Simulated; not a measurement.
# Eu2Mo2F8, r2SCAN: a self-consistent calculation at fixed positions

Program: an electronic-structure code (development build), plane waves with its own PAW datasets. The cell is a known structure type with other elements put in, then strained and with its atoms displaced. It was generated, and needn't be a real material.

## Input

Lengths are in Å, energies in eV and positions fractional. Keys for the starting density, mixing and convergence are left out.

```yaml
crystal:
  lattice:
    - [-0.007977, 5.628521, -0.123202]
    - [5.573989, -0.007977, 0.092473]
    - [2.680033, 2.947463, -6.564938]
  atoms:
    - { symbol: Eu, position: [0.880403, 0.624013, 0.734] }
    - { symbol: Eu, position: [0.142228, 0.362053, 0.238865] }
    - { symbol: Mo, position: [0.387047, 0.132289, 0.742173] }
    - { symbol: Mo, position: [0.596891, 0.879128, 0.252947] }
    - { symbol: F, position: [0.206201, 0.33581, 0.587636] }
    - { symbol: F, position: [0.838293, 0.184966, 0.0882] }
    - { symbol: F, position: [0.68505, 0.069939, 0.584334] }
    - { symbol: F, position: [0.572673, 0.721993, 0.086352] }
    - { symbol: F, position: [0.790395, 0.646681, 0.399625] }
    - { symbol: F, position: [0.165027, 0.812929, 0.91355] }
    - { symbol: F, position: [0.30159, 0.93593, 0.415193] }
    - { symbol: F, position: [0.439425, 0.274699, 0.914603] }
kpoints:
  mp_grid: { grid: [4, 4, 3], shift: [0.0, 0.0, 0.5] }
magnetization:
  spin_polarized: false
scf:
  occupations: { method: gaussian, width: 0.2284 }
  lower_state_search: standard
hamiltonian:
  pseudopotentials: { kind: paw }
  xc: r2scan
basis:
  ecutwfc: 500
```

## Result

- Free energy: -33958.3553 eV per cell, -2829.8629 eV per atom (its zero depends on the PAW datasets)
- Energy extrapolated to zero smearing: -33958.1257 eV per cell
- Valence electrons: 118
- k-points at the start of the run: 26
- Spin: not polarised

Electrons near each atom are the smooth valence density's integral over a sphere (radii in Å: Eu 1.40, Mo 1.40, F 0.96). The spheres may overlap, only waves up to 11 Å⁻¹ are summed, and the values aren't ionic charges.

| Atom | Electrons |
|---|---|
| Eu 1 | 14.71 |
| Eu 2 | 14.71 |
| Mo 3 | 13.81 |
| Mo 4 | 13.89 |
| F 5 | 6.77 |
| F 6 | 6.79 |
| F 7 | 6.88 |
| F 8 | 6.83 |
| F 9 | 6.73 |
| F 10 | 6.79 |
| F 11 | 6.90 |
| F 12 | 6.81 |

Long-wave Fourier components of the smooth valence density, as its integral over the cell times exp(-iG·r), in electrons:

| h k l | d, Å | Re | Im |
|---|---|---|---|
| 0 0 1 | 6.542 | -0.98 | -0.62 |
| 1 0 1 | 5.250 | 0.32 | 0.86 |
| 0 1 0 | 5.187 | 4.66 | -1.97 |
| 1 0 0 | 5.089 | -5.63 | -1.96 |
| 0 1 1 | 5.068 | 3.45 | -1.56 |
| 1 -1 0 | 3.962 | -1.46 | -1.49 |
| 1 1 1 | 3.955 | -0.21 | 0.82 |
| 1 0 2 | 3.520 | 7.86 | -0.95 |
| 0 1 -1 | 3.490 | -6.27 | 0.27 |
| 1 -1 1 | 3.472 | 40.3 | 0.78 |
| 1 1 2 | 3.395 | 40.7 | 4.27 |
| 0 1 2 | 3.382 | -6.79 | 1.77 |
| 1 0 -1 | 3.377 | -6.15 | -1.79 |
| 1 1 0 | 3.374 | -40.1 | -0.32 |

This state isn't known to be the ground state.
